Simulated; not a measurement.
# SnB2O6Mg, PBE: a self-consistent calculation at fixed positions

Program: an electronic-structure code (development build), plane waves with its own PAW datasets. The cell matches entry 1510753 of the Crystallography Open Database, at 0.999 times its volume per atom.

## Input

Lengths are in Å, energies in eV and positions fractional. Keys for the starting density, mixing and convergence are left out.

```yaml
crystal:
  lattice:
    - [2.352765, 4.075107, 0.0]
    - [-2.352765, 4.075107, 0.0]
    - [-2.352765, 1.358366, 4.975116]
  atoms:
    - { symbol: Sn, position: [0.5, 0.0, 0.5] }
    - { symbol: B, position: [0.27, 0.46, 0.81] }
    - { symbol: B, position: [0.73, 0.54, 0.19] }
    - { symbol: O, position: [0.524, 0.243, 0.735] }
    - { symbol: O, position: [0.233, 0.789, 0.735] }
    - { symbol: O, position: [0.978, 0.498, 0.735] }
    - { symbol: O, position: [0.476, 0.757, 0.265] }
    - { symbol: O, position: [0.767, 0.211, 0.265] }
    - { symbol: O, position: [0.022, 0.502, 0.265] }
    - { symbol: Mg, position: [0.0, 0.0, 0.0] }
kpoints:
  mp_grid: { grid: [5, 5, 4], shift: [0.0, 0.0, 0.0] }
magnetization:
  spin_polarized: false
scf:
  occupations: { method: fermi_dirac }
  lower_state_search: "off"
hamiltonian:
  pseudopotentials: { kind: paw }
  xc: pbe
basis:
  ecutwfc: 420
```

## Result

- Free energy: -11669.2269 eV per cell, -1166.9227 eV per atom (its zero depends on the PAW datasets)
- Energy extrapolated to zero smearing: -11669.2269 eV per cell
- Valence electrons: 66
- k-points at the start of the run: 51
- Spin: not polarised

Electrons near each atom are the smooth valence density's integral over a sphere (radii in Å: Sn 1.40, B 1.15, O 0.95, Mg 1.40). The spheres may overlap, only waves up to 11 Å⁻¹ are summed, and the values aren't ionic charges.

| Atom | Electrons |
|---|---|
| Sn 1 | 12.39 |
| B 2 | 5.85 |
| B 3 | 5.85 |
| O 4 | 5.94 |
| O 5 | 5.94 |
| O 6 | 5.94 |
| O 7 | 5.94 |
| O 8 | 5.94 |
| O 9 | 5.94 |
| Mg 10 | 9.39 |

Long-wave Fourier components of the smooth valence density, as its integral over the cell times exp(-iG·r), in electrons:

| h k l | d, Å | Re | Im |
|---|---|---|---|
| 0 0 1 | 4.975 | -4.09 | 0.00 |
| 0 1 1 | 3.931 | -1.02 | 0.00 |
| 1 0 0 | 3.931 | -1.02 | 0.00 |
| 1 1 0 | 3.931 | -1.02 | 0.00 |
| 0 1 0 | 3.577 | 6.75 | 0.00 |
| 1 0 -1 | 3.577 | 6.75 | 0.00 |
| 1 1 1 | 3.577 | 6.75 | 0.00 |
| 0 1 2 | 2.752 | 22.0 | 0.00 |
| 1 0 1 | 2.752 | 22.0 | 0.00 |
| 1 1 -1 | 2.752 | 22.0 | 0.00 |
| 0 0 2 | 2.488 | -11.3 | 0.00 |
| 0 1 -1 | 2.408 | -0.83 | 0.00 |
| 1 0 -2 | 2.408 | -0.83 | 0.00 |
| 1 1 2 | 2.408 | -0.83 | 0.00 |

This state isn't known to be the ground state.
